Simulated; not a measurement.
# Hg2W2O8, r2SCAN: a self-consistent calculation at fixed positions

Program: an electronic-structure code (development build), plane waves with its own PAW datasets. The cell matches entry 2010794 of the Crystallography Open Database, at 0.981 times its volume per atom.

## Input

Lengths are in Å, energies in eV and positions fractional. Keys for the starting density, mixing and convergence are left out.

```yaml
crystal:
  lattice:
    - [0.0, 5.97463, 0.0]
    - [5.644523, -2.987315, 0.0]
    - [2.011957, 0.0, -4.703527]
  atoms:
    - { symbol: Hg, position: [0.5, 0.5, 0.0] }
    - { symbol: Hg, position: [0.0, 0.5, 0.5] }
    - { symbol: W, position: [0.1879, 0.0, 0.75] }
    - { symbol: W, position: [0.8121, 0.0, 0.25] }
    - { symbol: O, position: [0.1884, 0.1932, 0.9721] }
    - { symbol: O, position: [0.9952, 0.8068, 0.5279] }
    - { symbol: O, position: [0.8116, 0.8068, 0.0279] }
    - { symbol: O, position: [0.0048, 0.1932, 0.4721] }
    - { symbol: O, position: [0.4838, 0.232, 0.5255] }
    - { symbol: O, position: [0.2518, 0.768, 0.9745] }
    - { symbol: O, position: [0.5162, 0.768, 0.4745] }
    - { symbol: O, position: [0.7482, 0.232, 0.0255] }
kpoints:
  mp_grid: { grid: [4, 4, 4], shift: [0.0, 0.5, 0.5] }
magnetization:
  spin_polarized: false
scf:
  occupations: { method: gaussian, width: 0.0138 }
  lower_state_search: "off"
hamiltonian:
  pseudopotentials: { kind: paw }
  xc: r2scan
basis:
  ecutwfc: 500
```

## Result

- Free energy: -52998.4955 eV per cell, -4416.5413 eV per atom (its zero depends on the PAW datasets)
- Energy extrapolated to zero smearing: -52998.4955 eV per cell
- Valence electrons: 116
- k-points at the start of the run: 20
- Spin: not polarised

Electrons near each atom are the smooth valence density's integral over a sphere (radii in Å: Hg 1.40, W 1.40, O 0.95). The spheres may overlap, only waves up to 11 Å⁻¹ are summed, and the values aren't ionic charges.

| Atom | Electrons |
|---|---|
| Hg 1 | 18.61 |
| Hg 2 | 18.61 |
| W 3 | 13.79 |
| W 4 | 13.79 |
| O 5 | 5.82 |
| O 6 | 5.82 |
| O 7 | 5.82 |
| O 8 | 5.82 |
| O 9 | 5.79 |
| O 10 | 5.79 |
| O 11 | 5.79 |
| O 12 | 5.79 |

Long-wave Fourier components of the smooth valence density, as its integral over the cell times exp(-iG·r), in electrons:

| h k l | d, Å | Re | Im |
|---|---|---|---|
| 0 1 0 | 5.190 | -1.86 | 0.00 |
| 1 0 0 | 5.178 | 12.1 | 0.00 |
| 1 -1 0 | 5.178 | 12.1 | 0.00 |
| 1 0 1 | 3.881 | -5.90 | 0.00 |
| 1 -1 -1 | 3.881 | 5.90 | 0.00 |
| 1 0 -1 | 3.184 | -39.7 | 0.00 |
| 1 -1 1 | 3.184 | 39.7 | 0.00 |
| 1 1 1 | 3.037 | 38.3 | 0.00 |
| 1 -2 -1 | 3.037 | -38.3 | 0.00 |
| 1 1 0 | 2.994 | 8.62 | 0.00 |
| 1 -2 0 | 2.994 | 8.62 | 0.00 |
| 2 -1 0 | 2.987 | -29.4 | 0.00 |
| 0 2 0 | 2.595 | 6.10 | 0.00 |
| 2 0 0 | 2.589 | 15.4 | 0.00 |

This state isn't known to be the ground state.
